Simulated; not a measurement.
# Br2O2Gd2, r2SCAN: a self-consistent calculation at fixed positions

Program: an electronic-structure code (development build), plane waves with its own PAW datasets. The cell is a known structure type with other elements put in, at an estimated volume. It was generated, and needn't be a real material.

## Input

Lengths are in Å, energies in eV and positions fractional. Keys for the starting density, mixing and convergence are left out.

```yaml
crystal:
  lattice:
    - [3.96652, 0.0, 0.0]
    - [0.0, 3.96652, 0.0]
    - [0.0, 0.0, 7.947117]
  atoms:
    - { symbol: Br, position: [0.5, 0.0, 0.655] }
    - { symbol: Br, position: [0.0, 0.5, 0.345] }
    - { symbol: O, position: [0.0, 0.0, 0.0] }
    - { symbol: O, position: [0.5, 0.5, 0.0] }
    - { symbol: Gd, position: [0.5, 0.0, 0.1464] }
    - { symbol: Gd, position: [0.0, 0.5, 0.8536] }
kpoints:
  mp_grid: { grid: [5, 5, 3], shift: [0.0, 0.0, 0.0] }
magnetization:
  spin_polarized: false
scf:
  occupations: { method: fermi_dirac, width: 0.0261 }
  lower_state_search: standard
hamiltonian:
  pseudopotentials: { kind: paw }
  xc: r2scan
basis:
  ecutwfc: 500
```

## Result

- Free energy: -25411.4561 eV per cell, -4235.2427 eV per atom (its zero depends on the PAW datasets)
- Energy extrapolated to zero smearing: -25411.4396 eV per cell
- Valence electrons: 62
- k-points at the start of the run: 38 (the crystal's symmetry wasn't imposed)
- Spin: not polarised

Electrons near each atom are the smooth valence density's integral over a sphere (radii in Å: Br 1.40, O 0.95, Gd 1.40). The spheres may overlap, only waves up to 11 Å⁻¹ are summed, and the values aren't ionic charges.

| Atom | Electrons |
|---|---|
| Br 1 | 6.13 |
| Br 2 | 6.13 |
| O 3 | 5.73 |
| O 4 | 5.73 |
| Gd 5 | 15.77 |
| Gd 6 | 15.77 |

Long-wave Fourier components of the smooth valence density, as its integral over the cell times exp(-iG·r), in electrons:

| h k l | d, Å | Re | Im |
|---|---|---|---|
| 0 0 1 | 7.947 | 24.4 | 0.00 |
| 0 0 2 | 3.974 | 0.63 | 0.00 |
| 0 1 1 | 3.549 | 0.01 | -12.5 |
| 0 1 -1 | 3.549 | -0.01 | 12.5 |
| 1 0 1 | 3.549 | 0.00 | 12.5 |
| 1 0 -1 | 3.549 | 0.00 | -12.5 |
| 0 1 2 | 2.807 | 0.01 | -23.8 |
| 0 1 -2 | 2.807 | -0.01 | 23.8 |
| 1 0 2 | 2.807 | 0.00 | 23.8 |
| 1 0 -2 | 2.807 | 0.00 | -23.8 |
| 1 1 0 | 2.805 | -16.0 | -0.01 |
| 1 -1 0 | 2.805 | -16.0 | 0.01 |
| 0 0 3 | 2.649 | -4.87 | 0.00 |
| 1 1 1 | 2.645 | -0.54 | 0.00 |

This state isn't known to be the ground state.
